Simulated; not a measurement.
# Ge4Ca8, PBE: a self-consistent calculation at fixed positions

Program: an electronic-structure code (development build), plane waves with its own PAW datasets. The cell is a slab in vacuum. It was generated, and needn't be a real material.

## Input

Lengths are in Å, energies in eV and positions fractional. Keys for the starting density, mixing and convergence are left out.

```yaml
crystal:
  lattice:
    - [5.806588, 0.0, 0.0]
    - [2.988793, 4.797022, 0.0]
    - [0.0, 0.0, 22.420192]
  atoms:
    - { symbol: Ge, position: [0.451088, 0.238599, 0.195742] }
    - { symbol: Ge, position: [0.600198, 0.190353, 0.521298] }
    - { symbol: Ge, position: [0.647473, 0.654002, 0.044285] }
    - { symbol: Ge, position: [0.879887, 0.509588, 0.377227] }
    - { symbol: Ca, position: [0.018525, 0.95527, 0.12193] }
    - { symbol: Ca, position: [0.197903, 0.876037, 0.442399] }
    - { symbol: Ca, position: [0.149285, 0.928038, 0.280966] }
    - { symbol: Ca, position: [0.236388, 0.876943, 0.613457] }
    - { symbol: Ca, position: [0.36064, 0.308801, 0.044502] }
    - { symbol: Ca, position: [0.455462, 0.257299, 0.360573] }
    - { symbol: Ca, position: [0.747685, 0.614606, 0.211866] }
    - { symbol: Ca, position: [0.865742, 0.511141, 0.532404] }
kpoints:
  mp_grid: { grid: [4, 4, 1], shift: [0.5, 0.0, 0.0] }
magnetization:
  spin_polarized: false
scf:
  occupations: { method: fermi_dirac }
  lower_state_search: "off"
hamiltonian:
  pseudopotentials: { kind: paw }
  xc: pbe
basis:
  ecutwfc: 420
```

## Result

- Free energy: -31716.1545 eV per cell, -2643.0129 eV per atom (its zero depends on the PAW datasets)
- Energy extrapolated to zero smearing: -31715.9987 eV per cell
- Valence electrons: 136
- k-points at the start of the run: 8
- Spin: not polarised

Electrons near each atom are the smooth valence density's integral over a sphere (radii in Å: Ge 1.40, Ca 1.40). The spheres may overlap, only waves up to 11 Å⁻¹ are summed, and the values aren't ionic charges.

| Atom | Electrons |
|---|---|
| Ge 1 | 12.65 |
| Ge 2 | 12.61 |
| Ge 3 | 12.60 |
| Ge 4 | 12.67 |
| Ca 5 | 8.33 |
| Ca 6 | 8.33 |
| Ca 7 | 8.34 |
| Ca 8 | 8.27 |
| Ca 9 | 8.33 |
| Ca 10 | 8.38 |
| Ca 11 | 8.37 |
| Ca 12 | 8.38 |

Long-wave Fourier components of the smooth valence density, as its integral over the cell times exp(-iG·r), in electrons:

| h k l | d, Å | Re | Im |
|---|---|---|---|
| 0 0 1 | 22.420 | -21.3 | -56.2 |
| 0 0 2 | 11.210 | 21.2 | -18.4 |
| 0 0 3 | 7.473 | -5.54 | -6.20 |
| 0 0 4 | 5.605 | 3.43 | -14.8 |
| 1 1 0 | 5.007 | -3.70 | -4.06 |
| 1 0 0 | 4.928 | -11.8 | 5.29 |
| 1 1 1 | 4.886 | -3.49 | 8.28 |
| 1 1 -1 | 4.886 | -9.06 | -7.18 |
| 1 0 1 | 4.813 | -7.86 | 3.45 |
| 1 0 -1 | 4.813 | -13.1 | -3.36 |
| 0 1 0 | 4.797 | -5.13 | -5.77 |
| 0 1 1 | 4.691 | -9.70 | 11.8 |
| 0 1 -1 | 4.691 | 2.89 | 2.03 |
| 1 1 2 | 4.572 | 3.13 | -9.41 |

This state isn't known to be the ground state.
